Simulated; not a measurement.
# Cd2Ge2Li4S8, a composed functional: a self-consistent calculation at fixed positions

Program: an electronic-structure code (development build), plane waves with its own PAW datasets. The cell is a known structure type with other elements put in, at an estimated volume, with no exact symmetry. It was generated, and needn't be a real material.

## Input

Lengths are in Å, energies in eV and positions fractional. Keys for the starting density, mixing and convergence are left out.

```yaml
crystal:
  lattice:
    - [8.01884683, 0.18587795, 0.0785772]
    - [0.16455424, 7.17152855, 0.10852971]
    - [0.06467841, 0.10090815, 6.08866026]
  atoms:
    - { symbol: Cd, position: [0.97099, 0.851324, 0.369584] }
    - { symbol: Cd, position: [0.505792, 0.135403, 0.870952] }
    - { symbol: Ge, position: [0.492749, 0.859573, 0.362989] }
    - { symbol: Ge, position: [0.006285, 0.164959, 0.877757] }
    - { symbol: Li, position: [0.763909, 0.661194, 0.884724] }
    - { symbol: Li, position: [0.765625, 0.326723, 0.362228] }
    - { symbol: Li, position: [0.235116, 0.685683, 0.879411] }
    - { symbol: Li, position: [0.2668, 0.331118, 0.400153] }
    - { symbol: S, position: [0.998183, 0.853672, 0.780832] }
    - { symbol: S, position: [0.503593, 0.155956, 0.292268] }
    - { symbol: S, position: [0.733727, 0.670115, 0.256783] }
    - { symbol: S, position: [0.75719, 0.319432, 0.748683] }
    - { symbol: S, position: [0.2727, 0.69234, 0.25536] }
    - { symbol: S, position: [0.225983, 0.344976, 0.747154] }
    - { symbol: S, position: [0.49294, 0.819104, 0.729513] }
    - { symbol: S, position: [0.008009, 0.204322, 0.212485] }
kpoints:
  mp_grid: { grid: [3, 3, 3], shift: [0.0, 0.5, 0.0] }
magnetization:
  spin_polarized: false
scf:
  occupations: { method: gaussian, width: 0.1116 }
  lower_state_search: "off"
hamiltonian:
  pseudopotentials: { kind: paw }
  xc: { exchange: { slater: 0.8, pbe: 0.2 }, correlation: pbesol }
basis:
  ecutwfc: 420
```

## Result

- Free energy: -32375.5963 eV per cell, -2023.4748 eV per atom (its zero depends on the PAW datasets)
- Energy extrapolated to zero smearing: -32375.5963 eV per cell
- Valence electrons: 128
- k-points at the start of the run: 14
- Spin: not polarised

Electrons near each atom are the smooth valence density's integral over a sphere (radii in Å: Cd 1.40, Ge 1.40, Li 1.40, S 1.32). The spheres may overlap, only waves up to 11 Å⁻¹ are summed, and the values aren't ionic charges.

| Atom | Electrons |
|---|---|
| Cd 1 | 18.71 |
| Cd 2 | 18.73 |
| Ge 3 | 13.22 |
| Ge 4 | 13.25 |
| Li 5 | 2.83 |
| Li 6 | 2.95 |
| Li 7 | 2.99 |
| Li 8 | 3.04 |
| S 9 | 5.30 |
| S 10 | 5.37 |
| S 11 | 5.27 |
| S 12 | 5.25 |
| S 13 | 5.23 |
| S 14 | 5.25 |
| S 15 | 5.33 |
| S 16 | 5.44 |

Long-wave Fourier components of the smooth valence density, as the integral over the cell of the density times exp(-iG·r), in electrons:

| h k l | d, Å | Re | Im |
|---|---|---|---|
| 1 0 0 | 8.011 | -0.10 | 2.70 |
| 0 1 0 | 7.163 | 33.0 | -0.17 |
| 0 0 1 | 6.086 | 0.67 | -0.62 |
| 1 1 0 | 5.465 | -4.56 | 5.86 |
| 1 -1 0 | 5.223 | -2.25 | -3.09 |
| 1 0 1 | 4.892 | -0.68 | -6.45 |
| 1 0 -1 | 4.801 | -4.99 | 3.92 |
| 0 1 1 | 4.710 | 28.0 | -25.4 |
| 0 1 -1 | 4.569 | -27.0 | -24.2 |
| 1 1 1 | 4.143 | -1.82 | -6.06 |
| 2 0 0 | 4.006 | 43.6 | 4.81 |
| 1 1 -1 | 3.994 | -1.92 | -0.57 |
| 1 -1 -1 | 3.983 | -4.94 | 6.63 |
| 1 -1 1 | 3.944 | -5.32 | -5.14 |

This state isn't known to be the ground state.
